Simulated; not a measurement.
# O8Cu6, a composed functional: a self-consistent calculation at fixed positions

Program: an electronic-structure code (development build), plane waves with its own PAW datasets. The cell is a known structure type with other elements put in, then strained and with its atoms displaced. It was generated, and needn't be a real material.

## Input

Lengths are in Å, energies in eV and positions fractional. Keys for the starting density, mixing and convergence are left out.

```yaml
crystal:
  lattice:
    - [3.265874, -0.04454, 0.160383]
    - [-0.114601, 8.583728, 0.130503]
    - [-1.195357, 0.096928, 4.989245]
  atoms:
    - { symbol: O, position: [0.999229, 0.189271, 0.172346] }
    - { symbol: O, position: [0.016811, 0.686523, 0.319315] }
    - { symbol: O, position: [0.071801, 0.80674, 0.828207] }
    - { symbol: O, position: [0.964589, 0.314717, 0.659977] }
    - { symbol: Cu, position: [0.740177, 0.358748, 0.954634] }
    - { symbol: Cu, position: [0.287444, 0.85508, 0.537748] }
    - { symbol: Cu, position: [0.279277, 0.647588, 0.042321] }
    - { symbol: Cu, position: [0.733704, 0.155036, 0.461261] }
    - { symbol: O, position: [0.471585, 0.451869, 0.225409] }
    - { symbol: O, position: [0.463532, 0.947626, 0.279928] }
    - { symbol: O, position: [0.490165, 0.54897, 0.775351] }
    - { symbol: O, position: [0.517643, 0.057317, 0.720803] }
    - { symbol: Cu, position: [0.001003, 0.996647, 0.005997] }
    - { symbol: Cu, position: [0.003923, 0.492652, 0.50997] }
kpoints:
  mp_grid: { grid: [6, 2, 4], shift: [0.5, 0.0, 0.5] }
magnetization:
  spin_polarized: false
scf:
  occupations: { method: fermi_dirac }
  lower_state_search: "off"
hamiltonian:
  pseudopotentials: { kind: paw }
  xc: { exchange: r2scan, correlation: pbe }
basis:
  ecutwfc: 500
```

## Result

- Free energy: -44320.0000 eV per cell, -3165.7143 eV per atom (its zero depends on the PAW datasets)
- Energy extrapolated to zero smearing: -44319.8928 eV per cell
- Valence electrons: 162
- k-points at the start of the run: 24
- Spin: not polarised

Electrons near each atom are the smooth valence density's integral over a sphere (radii in Å: O 0.95, Cu 1.40). The spheres may overlap, only waves up to 11 Å⁻¹ are summed, and the values aren't ionic charges.

| Atom | Electrons |
|---|---|
| O 1 | 5.67 |
| O 2 | 5.67 |
| O 3 | 5.75 |
| O 4 | 5.82 |
| Cu 5 | 19.15 |
| Cu 6 | 19.73 |
| Cu 7 | 19.61 |
| Cu 8 | 19.55 |
| O 9 | 5.60 |
| O 10 | 5.73 |
| O 11 | 5.65 |
| O 12 | 5.65 |
| Cu 13 | 19.07 |
| Cu 14 | 19.53 |

Long-wave Fourier components of the smooth valence density, as its integral over the cell times exp(-iG·r), in electrons:

| h k l | d, Å | Re | Im |
|---|---|---|---|
| 0 1 0 | 8.578 | -1.51 | -0.76 |
| 0 0 1 | 5.040 | -0.66 | 0.28 |
| 0 1 1 | 4.408 | -4.06 | 0.85 |
| 0 2 0 | 4.289 | 16.2 | 2.70 |
| 0 1 -1 | 4.285 | -5.93 | 4.59 |
| 0 2 1 | 3.320 | -13.3 | -0.60 |
| 0 2 -1 | 3.215 | 16.6 | -2.53 |
| 1 0 0 | 3.213 | 20.7 | -3.00 |
| 1 -1 0 | 3.029 | -49.9 | 2.15 |
| 1 1 0 | 2.990 | 47.7 | -4.60 |
| 1 0 -1 | 2.969 | 3.85 | -0.68 |
| 0 3 0 | 2.859 | -1.35 | -0.61 |
| 1 -1 -1 | 2.838 | 30.2 | 2.44 |
| 1 1 -1 | 2.774 | 28.8 | 0.92 |

This state isn't known to be the ground state.
